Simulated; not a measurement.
# Cd, PBE: a self-consistent calculation at fixed positions

Program: an electronic-structure code (development build), plane waves with its own PAW datasets. The cell is a known structure type with other elements put in, at an estimated volume. It was generated, and needn't be a real material.

## Input

Lengths are in Å, energies in eV and positions fractional. Keys for the starting density, mixing and convergence are left out.

```yaml
crystal:
  lattice:
    - [0.0, 2.313367, 2.313367]
    - [2.313367, 0.0, 2.313367]
    - [2.313367, 2.313367, 0.0]
  atoms:
    - { symbol: Cd, position: [0.0, 0.0, 0.0] }
kpoints:
  mp_grid: { grid: [7, 7, 7], shift: [0.0, 0.0, 0.0] }
magnetization:
  spin_polarized: false
scf:
  occupations: { method: cold, width: 0.1094 }
  lower_state_search: "off"
hamiltonian:
  pseudopotentials: { kind: paw }
  xc: pbe
basis:
  ecutwfc: 420
```

## Result

- Free energy: -8254.4540 eV per cell, -8254.4540 eV per atom (its zero depends on the PAW datasets)
- Energy extrapolated to zero smearing: -8254.4542 eV per cell
- Valence electrons: 20
- k-points at the start of the run: 20
- Spin: not polarised

Electrons near each atom are the smooth valence density's integral over a sphere (radii in Å: Cd 1.40). The spheres may overlap, only waves up to 11 Å⁻¹ are summed, and the values aren't ionic charges.

| Atom | Electrons |
|---|---|
| Cd 1 | 18.62 |

Long-wave Fourier components of the smooth valence density, as its integral over the cell times exp(-iG·r), in electrons:

| h k l | d, Å | Re | Im |
|---|---|---|---|
| 0 0 1 | 2.671 | 12.3 | 0.00 |
| 0 1 0 | 2.671 | 12.3 | 0.00 |
| 1 0 0 | 2.671 | 12.3 | 0.00 |
| 1 1 1 | 2.671 | 12.3 | 0.00 |
| 0 1 1 | 2.313 | 10.8 | 0.00 |
| 1 0 1 | 2.313 | 10.8 | 0.00 |
| 1 1 0 | 2.313 | 10.8 | 0.00 |
| 0 1 -1 | 1.636 | 6.91 | 0.00 |
| 1 0 -1 | 1.636 | 6.91 | 0.00 |
| 1 1 2 | 1.636 | 6.91 | 0.00 |
| 1 -1 0 | 1.636 | 6.91 | 0.00 |
| 1 2 1 | 1.636 | 6.91 | 0.00 |
| 2 1 1 | 1.636 | 6.91 | 0.00 |
| 0 1 2 | 1.395 | 5.02 | 0.00 |

This state isn't known to be the ground state.
